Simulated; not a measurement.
# CuGa3, PBE: a self-consistent calculation at fixed positions

Program: an electronic-structure code (development build), plane waves with its own PAW datasets. The cell is a crystal's, with a point defect. It was generated, and needn't be a real material.

## Input

Lengths are in Å, energies in eV and positions fractional. Keys for the starting density, mixing and convergence are left out.

```yaml
crystal:
  lattice:
    - [-0.000522, 4.32617, -0.000581]
    - [4.322741, -0.000522, -0.001254]
    - [2.16265, 2.163538, -5.316489]
  atoms:
    - { symbol: Cu, position: [0.580603, 0.564549, 0.918669] }
    - { symbol: Ga, position: [0.832478, 0.32679, 0.261923] }
    - { symbol: Ga, position: [0.39755, 0.872279, 0.185195] }
    - { symbol: Ga, position: [0.817715, 0.793549, 0.473284] }
kpoints:
  mp_grid: { grid: [5, 5, 4], shift: [0.0, 0.0, 0.0] }
magnetization:
  spin_polarized: false
scf:
  occupations: { method: fermi_dirac }
  lower_state_search: "off"
hamiltonian:
  pseudopotentials: { kind: paw }
  xc: pbe
basis:
  ecutwfc: 420
```

## Result

- Free energy: -17972.3631 eV per cell, -4493.0908 eV per atom (its zero depends on the PAW datasets)
- Energy extrapolated to zero smearing: -17972.3278 eV per cell
- Valence electrons: 58
- k-points at the start of the run: 51
- Spin: not polarised

Electrons near each atom are the smooth valence density's integral over a sphere (radii in Å: Cu 1.40, Ga 1.40). The spheres may overlap, only waves up to 11 Å⁻¹ are summed, and the values aren't ionic charges.

| Atom | Electrons |
|---|---|
| Cu 1 | 18.43 |
| Ga 2 | 12.04 |
| Ga 3 | 11.95 |
| Ga 4 | 12.25 |

Long-wave Fourier components of the smooth valence density, as its integral over the cell times exp(-iG·r), in electrons:

| h k l | d, Å | Re | Im |
|---|---|---|---|
| 0 0 1 | 5.316 | 7.52 | -15.1 |
| 1 0 1 | 4.008 | -19.2 | -10.7 |
| 1 0 0 | 4.007 | -13.0 | 20.1 |
| 0 1 1 | 4.005 | -16.3 | -10.2 |
| 0 1 0 | 4.004 | -9.63 | 14.7 |
| 1 -1 0 | 3.058 | 5.53 | -1.07 |
| 1 1 1 | 3.058 | 4.64 | -17.3 |
| 1 0 2 | 2.742 | -15.7 | 3.63 |
| 0 1 2 | 2.741 | -6.44 | -0.99 |
| 1 0 -1 | 2.741 | -18.0 | 0.07 |
| 0 1 -1 | 2.740 | -7.61 | 7.85 |
| 0 0 2 | 2.658 | 0.85 | 9.57 |
| 1 -1 -1 | 2.651 | -0.92 | -20.7 |
| 1 1 2 | 2.651 | -3.09 | 18.6 |

This state isn't known to be the ground state.
